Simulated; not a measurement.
# TmCa7S8, r2SCAN +U: a self-consistent calculation at fixed positions

Program: an electronic-structure code (development build), plane waves with its own PAW datasets. The cell is a crystal's, with a point defect. It was generated, and needn't be a real material.

## Input

Lengths are in Å, energies in eV and positions fractional. Keys for the starting density, mixing and convergence are left out.

```yaml
crystal:
  lattice:
    - [0.0, 5.74443312, 5.74443312]
    - [5.74443312, 0.0, 5.74443312]
    - [5.74443312, 5.74443312, 0.0]
  atoms:
    - { symbol: Tm, position: [0.0, 0.0, 0.0], spin: 1.0 }
    - { symbol: Ca, position: [0.0, 0.0, 0.5] }
    - { symbol: Ca, position: [0.0, 0.5, 0.0] }
    - { symbol: Ca, position: [0.0, 0.5, 0.5] }
    - { symbol: Ca, position: [0.5, 0.0, 0.0] }
    - { symbol: Ca, position: [0.5, 0.0, 0.5] }
    - { symbol: Ca, position: [0.5, 0.5, 0.0] }
    - { symbol: Ca, position: [0.5, 0.5, 0.5] }
    - { symbol: S, position: [0.25, 0.25, 0.25] }
    - { symbol: S, position: [0.25, 0.25, 0.75] }
    - { symbol: S, position: [0.25, 0.75, 0.25] }
    - { symbol: S, position: [0.25, 0.75, 0.75] }
    - { symbol: S, position: [0.75, 0.25, 0.25] }
    - { symbol: S, position: [0.75, 0.25, 0.75] }
    - { symbol: S, position: [0.75, 0.75, 0.25] }
    - { symbol: S, position: [0.75, 0.75, 0.75] }
kpoints:
  mp_grid: { grid: [3, 3, 3], shift: [0.0, 0.0, 0.0] }
magnetization:
  spin_polarized: true
scf:
  occupations: { method: gaussian, width: 0.0389 }
hamiltonian:
  pseudopotentials: { kind: paw }
  xc: r2scan
  hubbard:
    projectors: all-electron-ortho-atomic
    sites: [{ species: Tm, l: f, u_eff: 6.53 }]
basis:
  ecutwfc: 500
```

## Result

- Free energy: -32959.7568 eV per cell, -2059.9848 eV per atom (its zero depends on the PAW datasets)
- Energy extrapolated to zero smearing: -32959.7568 eV per cell
- Valence electrons: 141
- k-points at the start of the run: 14 (the crystal's symmetry wasn't imposed)
- Spin: collinear
- Total spin moment of the cell: about 1.0 μB

Electrons near each atom are the smooth valence density's integral over a sphere (radii in Å: Tm 1.40, Ca 1.40, S 1.32). The spheres may overlap, only waves up to 11 Å⁻¹ are summed, and the values aren't ionic charges. The spin moments are the program's own, from other spheres that don't overlap.

| Atom | Electrons | Spin moment, μB |
|---|---|---|
| Tm 1 | 20.94 | 1.01 |
| Ca 2 | 8.40 | 0.00 |
| Ca 3 | 8.40 | 0.00 |
| Ca 4 | 8.40 | 0.00 |
| Ca 5 | 8.40 | 0.00 |
| Ca 6 | 8.40 | 0.00 |
| Ca 7 | 8.40 | 0.00 |
| Ca 8 | 8.42 | 0.00 |
| S 9 | 5.40 | 0.00 |
| S 10 | 5.41 | 0.00 |
| S 11 | 5.41 | 0.00 |
| S 12 | 5.41 | 0.00 |
| S 13 | 5.41 | 0.00 |
| S 14 | 5.41 | 0.00 |
| S 15 | 5.41 | 0.00 |
| S 16 | 5.40 | 0.00 |

Eigenvalues of the Hubbard occupation matrices (spin up; spin down):

- Tm 1 4f: 0.99 0.99 1.00 1.00 1.00 1.00 1.00; 0.00 0.99 0.99 0.99 1.00 1.00 1.00

Long-wave Fourier components of the smooth valence density, as its integral over the cell times exp(-iG·r), in electrons:

| h k l | d, Å | Re | Im |
|---|---|---|---|
| 0 1 0 | 6.633 | 12.3 | 0.00 |
| 1 0 0 | 6.633 | 12.3 | 0.00 |
| 0 0 1 | 6.633 | 12.3 | 0.00 |
| 1 1 1 | 6.633 | 12.3 | 0.00 |
| 0 1 1 | 5.744 | 12.1 | 0.00 |
| 1 0 1 | 5.744 | 12.1 | 0.00 |
| 1 1 0 | 5.744 | 12.1 | 0.00 |
| 1 -1 0 | 4.062 | 11.4 | 0.00 |
| 0 1 -1 | 4.062 | 11.4 | 0.00 |
| 1 0 -1 | 4.062 | 11.4 | 0.00 |
| 1 1 2 | 4.062 | 11.4 | 0.00 |
| 1 2 1 | 4.062 | 11.4 | 0.00 |
| 2 1 1 | 4.062 | 11.4 | 0.00 |
| 1 -1 1 | 3.464 | 10.9 | 0.00 |

This state isn't known to be the ground state. An open f shell has many self-consistent states, and a run often ends in a higher one.
